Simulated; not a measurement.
# OsRh, a composed functional: a self-consistent calculation at fixed positions

Program: an electronic-structure code (development build), plane waves with its own PAW datasets. The cell is a known structure type with other elements put in, at an estimated volume. It was generated, and needn't be a real material.

## Input

Lengths are in Å, energies in eV and positions fractional. Keys for the starting density, mixing and convergence are left out.

```yaml
crystal:
  lattice:
    - [0.0, 2.29211971, 2.29211971]
    - [2.29211971, 0.0, 2.29211971]
    - [2.29211971, 2.29211971, 0.0]
  atoms:
    - { symbol: Os, position: [0.0, 0.0, 0.0] }
    - { symbol: Rh, position: [0.5, 0.5, 0.5] }
kpoints:
  mp_grid: { grid: [7, 7, 7], shift: [0.0, 0.0, 0.0] }
magnetization:
  spin_polarized: false
scf:
  occupations: { method: fermi_dirac }
  lower_state_search: "off"
hamiltonian:
  pseudopotentials: { kind: paw }
  xc:
    exchange: { pbe: { weight: 1.0, kappa: 0.76, mu: 0.1517 } }
    correlation: pbesol
basis:
  ecutwfc: 420
```

## Result

- Free energy: -17649.6729 eV per cell, -8824.8364 eV per atom (its zero depends on the PAW datasets)
- Energy extrapolated to zero smearing: -17649.6262 eV per cell
- Valence electrons: 33
- k-points at the start of the run: 20
- Spin: not polarised

Electrons near each atom are the smooth valence density's integral over a sphere (radii in Å: Os 1.40, Rh 1.40). The spheres may overlap, only waves up to 11 Å⁻¹ are summed, and the values aren't ionic charges.

| Atom | Electrons |
|---|---|
| Os 1 | 16.08 |
| Rh 2 | 17.86 |

Long-wave Fourier components of the smooth valence density, as its integral over the cell times exp(-iG·r), in electrons:

| h k l | d, Å | Re | Im |
|---|---|---|---|
| 0 0 1 | 2.647 | -1.59 | 0.00 |
| 0 1 0 | 2.647 | -1.59 | 0.00 |
| 1 0 0 | 2.647 | -1.59 | 0.00 |
| 1 1 1 | 2.647 | -1.59 | 0.00 |
| 0 1 1 | 2.292 | 14.6 | 0.00 |
| 1 0 1 | 2.292 | 14.6 | 0.00 |
| 1 1 0 | 2.292 | 14.6 | 0.00 |
| 0 1 -1 | 1.621 | 7.71 | 0.00 |
| 1 0 -1 | 1.621 | 7.71 | 0.00 |
| 1 1 2 | 1.621 | 7.71 | 0.00 |
| 1 2 1 | 1.621 | 7.71 | 0.00 |
| 1 -1 0 | 1.621 | 7.71 | 0.00 |
| 2 1 1 | 1.621 | 7.71 | 0.00 |
| 0 1 2 | 1.382 | -1.06 | 0.00 |

This state isn't known to be the ground state.
